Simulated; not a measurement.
# Ba4Au4, LDA: a self-consistent calculation at fixed positions

Program: an electronic-structure code (development build), plane waves with its own PAW datasets. The cell is strained, with displaced atoms. It was generated, and needn't be a real material.

## Input

Lengths are in Å, energies in eV and positions fractional. Keys for the starting density, mixing and convergence are left out.

```yaml
crystal:
  lattice:
    - [8.338046, -0.029069, -0.020861]
    - [-0.017205, 4.918528, -0.032804]
    - [-0.016008, -0.04253, 6.352406]
  atoms:
    - { symbol: Ba, position: [0.182921, 0.185436, 0.65204] }
    - { symbol: Ba, position: [0.32036, 0.754973, 0.134243] }
    - { symbol: Ba, position: [0.660924, 0.238776, 0.874594] }
    - { symbol: Ba, position: [0.813636, 0.780417, 0.35272] }
    - { symbol: Au, position: [0.026305, 0.226613, 0.143664] }
    - { symbol: Au, position: [0.456002, 0.73217, 0.625951] }
    - { symbol: Au, position: [0.536181, 0.239084, 0.399673] }
    - { symbol: Au, position: [0.95738, 0.729125, 0.839867] }
kpoints:
  mp_grid: { grid: [2, 4, 3], shift: [0.5, 0.0, 0.0] }
magnetization:
  spin_polarized: false
scf:
  occupations: { method: fermi_dirac }
  lower_state_search: "off"
hamiltonian:
  pseudopotentials: { kind: paw }
  xc: lda
basis:
  ecutwfc: 420
```

## Result

- Free energy: -74583.4479 eV per cell, -9322.9310 eV per atom (its zero depends on the PAW datasets)
- Energy extrapolated to zero smearing: -74583.3665 eV per cell
- Valence electrons: 116
- k-points at the start of the run: 12
- Spin: not polarised

Electrons near each atom are the smooth valence density's integral over a sphere (radii in Å: Ba 1.40, Au 1.40). The spheres may overlap, only waves up to 11 Å⁻¹ are summed, and the values aren't ionic charges.

| Atom | Electrons |
|---|---|
| Ba 1 | 7.37 |
| Ba 2 | 7.36 |
| Ba 3 | 7.36 |
| Ba 4 | 7.37 |
| Au 5 | 17.80 |
| Au 6 | 17.84 |
| Au 7 | 17.84 |
| Au 8 | 17.79 |

Long-wave Fourier components of the smooth valence density, as its integral over the cell times exp(-iG·r), in electrons:

| h k l | d, Å | Re | Im |
|---|---|---|---|
| 1 0 0 | 8.338 | -1.07 | 0.54 |
| 0 0 1 | 6.352 | -4.64 | 2.95 |
| 1 0 -1 | 5.065 | 33.1 | 1.92 |
| 1 0 1 | 5.040 | 34.9 | -0.74 |
| 0 1 0 | 4.918 | 3.93 | 0.38 |
| 1 -1 0 | 4.249 | 0.81 | -1.57 |
| 1 1 0 | 4.223 | 2.95 | -0.49 |
| 2 0 0 | 4.169 | 39.1 | 3.15 |
| 0 1 -1 | 3.914 | 25.6 | 3.79 |
| 0 1 1 | 3.864 | -27.0 | -4.04 |
| 1 -1 1 | 3.546 | 3.82 | 1.54 |
| 1 1 -1 | 3.540 | 4.06 | -0.99 |
| 1 -1 -1 | 3.517 | -8.58 | 2.62 |
| 1 1 1 | 3.494 | -2.09 | -4.47 |

This state isn't known to be the ground state.
